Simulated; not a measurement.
# S12Ga4, PBE: a self-consistent calculation at fixed positions

Program: an electronic-structure code (development build), plane waves with its own PAW datasets. The cell is a known structure type with other elements put in, at an estimated volume. It was generated, and needn't be a real material.

## Input

Lengths are in Å, energies in eV and positions fractional. Keys for the starting density, mixing and convergence are left out.

```yaml
crystal:
  lattice:
    - [7.808357, 0.0, 0.0]
    - [0.0, 4.960076, 0.0]
    - [-2.962064, 0.0, 9.220224]
  atoms:
    - { symbol: S, position: [0.32967, 0.2439, 0.20961] }
    - { symbol: S, position: [0.67033, 0.7439, 0.29039] }
    - { symbol: S, position: [0.67033, 0.7561, 0.79039] }
    - { symbol: S, position: [0.32967, 0.2561, 0.70961] }
    - { symbol: S, position: [0.3276, 0.7485, 0.95305] }
    - { symbol: S, position: [0.6724, 0.2485, 0.54695] }
    - { symbol: S, position: [0.6724, 0.2515, 0.04695] }
    - { symbol: S, position: [0.3276, 0.7515, 0.45305] }
    - { symbol: Ga, position: [0.20053, 0.9978, 0.04962] }
    - { symbol: Ga, position: [0.79947, 0.4978, 0.45038] }
    - { symbol: Ga, position: [0.79947, 0.0022, 0.95038] }
    - { symbol: Ga, position: [0.20053, 0.5022, 0.54962] }
    - { symbol: S, position: [0.00135, 0.2233, 0.885] }
    - { symbol: S, position: [0.99865, 0.7233, 0.615] }
    - { symbol: S, position: [0.99865, 0.7767, 0.115] }
    - { symbol: S, position: [0.00135, 0.2767, 0.385] }
kpoints:
  mp_grid: { grid: [3, 4, 2], shift: [0.5, 0.0, 0.0] }
magnetization:
  spin_polarized: false
scf:
  occupations: { method: gaussian, width: 0.2979 }
  lower_state_search: "off"
hamiltonian:
  pseudopotentials: { kind: paw }
  xc: pbe
basis:
  ecutwfc: 420
```

## Result

- Free energy: -25944.6685 eV per cell, -1621.5418 eV per atom (its zero depends on the PAW datasets)
- Energy extrapolated to zero smearing: -25944.1784 eV per cell
- Valence electrons: 124
- k-points at the start of the run: 12
- Spin: not polarised

Electrons near each atom are the smooth valence density's integral over a sphere (radii in Å: S 1.32, Ga 1.40). The spheres may overlap, only waves up to 11 Å⁻¹ are summed, and the values aren't ionic charges.

| Atom | Electrons |
|---|---|
| S 1 | 5.23 |
| S 2 | 5.23 |
| S 3 | 5.23 |
| S 4 | 5.23 |
| S 5 | 5.23 |
| S 6 | 5.23 |
| S 7 | 5.23 |
| S 8 | 5.23 |
| Ga 9 | 13.38 |
| Ga 10 | 13.38 |
| Ga 11 | 13.38 |
| Ga 12 | 13.38 |
| S 13 | 5.33 |
| S 14 | 5.33 |
| S 15 | 5.33 |
| S 16 | 5.33 |

Long-wave Fourier components of the smooth valence density, as its integral over the cell times exp(-iG·r), in electrons:

| h k l | d, Å | Re | Im |
|---|---|---|---|
| 1 0 0 | 7.434 | 15.7 | 0.00 |
| 0 0 2 | 4.610 | 36.5 | 0.00 |
| 1 0 -2 | 4.598 | 36.1 | 0.00 |
| 0 1 1 | 4.368 | 42.4 | 0.00 |
| 0 1 -1 | 4.368 | 42.4 | 0.00 |
| 1 1 0 | 4.126 | 0.52 | 0.00 |
| 1 -1 0 | 4.126 | -0.52 | 0.00 |
| 1 1 -1 | 4.030 | 26.4 | 0.00 |
| 1 -1 -1 | 4.030 | 26.4 | 0.00 |
| 2 0 0 | 3.717 | -33.8 | 0.00 |
| 1 1 1 | 3.548 | 1.15 | 0.00 |
| 1 -1 1 | 3.548 | 1.15 | 0.00 |
| 1 0 2 | 3.471 | -9.09 | 0.00 |
| 2 0 -2 | 3.456 | -10.4 | 0.00 |

This state isn't known to be the ground state.
